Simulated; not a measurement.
# CsO10Ba2Nb3, PBE: a self-consistent calculation at fixed positions

Program: an electronic-structure code (development build), plane waves with its own PAW datasets. The cell is a slab in vacuum. It was generated, and needn't be a real material.

## Input

Lengths are in Å, energies in eV and positions fractional. Keys for the starting density, mixing and convergence are left out.

```yaml
crystal:
  lattice:
    - [15.206061, 0.0, 0.0]
    - [-0.01878, -3.881961, 0.0]
    - [0.0, 0.0, 15.670465]
  atoms:
    - { symbol: Cs, position: [0.506252, 0.472676, 0.19008] }
    - { symbol: O, position: [0.410254, 0.96772, 0.051534] }
    - { symbol: O, position: [0.596505, 0.979168, 0.074222] }
    - { symbol: O, position: [0.270752, 0.522683, 0.061876] }
    - { symbol: O, position: [0.262901, 0.0146, 0.195687] }
    - { symbol: O, position: [0.746396, 0.50111, 0.053784] }
    - { symbol: O, position: [0.735676, 0.026606, 0.186365] }
    - { symbol: Ba, position: [0.155013, 0.537283, 0.187409] }
    - { symbol: Ba, position: [0.84933, 0.539114, 0.195506] }
    - { symbol: Nb, position: [0.284903, 0.027089, 0.065458] }
    - { symbol: Nb, position: [0.718048, 0.992241, 0.064496] }
    - { symbol: O, position: [0.128363, 0.011117, 0.077415] }
    - { symbol: O, position: [0.87971, 0.991668, 0.055558] }
    - { symbol: O, position: [0.016435, 0.464643, 0.053561] }
    - { symbol: O, position: [0.001159, 0.981329, 0.183135] }
    - { symbol: Nb, position: [0.008156, 0.002738, 0.057278] }
kpoints:
  mp_grid: { grid: [2, 5, 1], shift: [0.0, 0.5, 0.0] }
magnetization:
  spin_polarized: false
scf:
  occupations: { method: fermi_dirac }
  lower_state_search: "off"
hamiltonian:
  pseudopotentials: { kind: paw }
  xc: pbe
basis:
  ecutwfc: 420
```

## Result

- Free energy: -36912.9940 eV per cell, -2307.0621 eV per atom (its zero depends on the PAW datasets)
- Energy extrapolated to zero smearing: -36912.9939 eV per cell
- Valence electrons: 128
- k-points at the start of the run: 6
- Spin: not polarised

Electrons near each atom are the smooth valence density's integral over a sphere (radii in Å: Cs 1.40, O 0.95, Ba 1.40, Nb 1.40). The spheres may overlap, only waves up to 11 Å⁻¹ are summed, and the values aren't ionic charges.

| Atom | Electrons |
|---|---|
| Cs 1 | 6.67 |
| O 2 | 5.53 |
| O 3 | 5.61 |
| O 4 | 5.77 |
| O 5 | 5.59 |
| O 6 | 5.73 |
| O 7 | 5.65 |
| Ba 8 | 7.47 |
| Ba 9 | 7.39 |
| Nb 10 | 11.71 |
| Nb 11 | 11.88 |
| O 12 | 5.77 |
| O 13 | 5.65 |
| O 14 | 5.82 |
| O 15 | 5.61 |
| Nb 16 | 12.38 |

Long-wave Fourier components of the smooth valence density, as its integral over the cell times exp(-iG·r), in electrons:

| h k l | d, Å | Re | Im |
|---|---|---|---|
| 0 0 1 | 15.671 | 90.6 | -72.3 |
| 1 0 0 | 15.206 | 18.1 | -1.07 |
| 1 0 1 | 10.913 | 11.9 | -10.9 |
| 1 0 -1 | 10.913 | 13.5 | 9.34 |
| 0 0 2 | 7.835 | 23.4 | -81.4 |
| 2 0 0 | 7.603 | -14.3 | -1.46 |
| 1 0 2 | 6.965 | 1.74 | -11.3 |
| 1 0 -2 | 6.965 | 4.21 | 11.1 |
| 2 0 1 | 6.840 | -12.2 | 7.73 |
| 2 0 -1 | 6.840 | -7.94 | -9.29 |
| 2 0 2 | 5.456 | -5.60 | 11.4 |
| 2 0 -2 | 5.456 | 1.37 | -8.53 |
| 0 0 3 | 5.223 | -5.93 | -47.4 |
| 3 0 0 | 5.069 | 13.2 | -2.31 |

This state isn't known to be the ground state.
